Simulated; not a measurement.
# F4Sn, r2SCAN: a self-consistent calculation at fixed positions

Program: an electronic-structure code (development build), plane waves with its own PAW datasets. The cell is a known structure type with other elements put in, at an estimated volume, with no exact symmetry. It was generated, and needn't be a real material.

## Input

Lengths are in Å, energies in eV and positions fractional. Keys for the starting density, mixing and convergence are left out.

```yaml
crystal:
  lattice:
    - [-2.97802775, 2.90681432, 2.99424003]
    - [2.90114697, -2.90295742, 2.91350337]
    - [3.01078314, 2.93571382, -2.99038313]
  atoms:
    - { symbol: F, position: [0.339789, 0.331685, 0.353276] }
    - { symbol: F, position: [0.645135, 0.007701, 0.984644] }
    - { symbol: F, position: [0.97745, 0.992864, 0.630885] }
    - { symbol: F, position: [0.009968, 0.644907, 0.996098] }
    - { symbol: Sn, position: [0.995353, 0.996549, 0.985206] }
kpoints:
  mp_grid: { grid: [4, 5, 4], shift: [0.5, 0.5, 0.0] }
magnetization:
  spin_polarized: false
scf:
  occupations: { method: cold, width: 0.0108 }
  lower_state_search: "off"
hamiltonian:
  pseudopotentials: { kind: paw }
  xc: r2scan
basis:
  ecutwfc: 500
```

## Result

- Free energy: -9277.4032 eV per cell, -1855.4806 eV per atom (its zero depends on the PAW datasets)
- Energy extrapolated to zero smearing: -9277.4032 eV per cell
- Valence electrons: 42
- k-points at the start of the run: 40
- Spin: not polarised

Electrons near each atom are the smooth valence density's integral over a sphere (radii in Å: F 0.96, Sn 1.40). The spheres may overlap, only waves up to 11 Å⁻¹ are summed, and the values aren't ionic charges.

| Atom | Electrons |
|---|---|
| F 1 | 6.82 |
| F 2 | 6.79 |
| F 3 | 6.80 |
| F 4 | 6.79 |
| Sn 5 | 13.75 |

Long-wave Fourier components of the smooth valence density, as its integral over the cell times exp(-iG·r), in electrons:

| h k l | d, Å | Re | Im |
|---|---|---|---|
| 1 0 -1 | 4.233 | 15.4 | -0.48 |
| 0 0 1 | 4.178 | 14.2 | 1.26 |
| 1 0 0 | 4.157 | 15.0 | 0.44 |
| 0 1 -1 | 4.150 | 14.4 | -0.48 |
| 1 -1 0 | 4.132 | 14.0 | 0.43 |
| 0 1 0 | 4.124 | 15.3 | -0.32 |
| 1 -1 -1 | 2.955 | -5.26 | -0.03 |
| 1 1 -1 | 2.953 | -2.80 | -0.57 |
| 1 -1 1 | 2.921 | -7.08 | -0.15 |
| 1 0 -2 | 2.438 | 5.04 | 11.1 |
| 1 1 -2 | 2.432 | 5.69 | 13.4 |
| 2 0 -1 | 2.425 | 5.46 | -14.1 |
| 2 -1 -1 | 2.420 | 4.25 | -12.4 |
| 0 1 -2 | 2.412 | 4.55 | 9.95 |

This state isn't known to be the ground state.
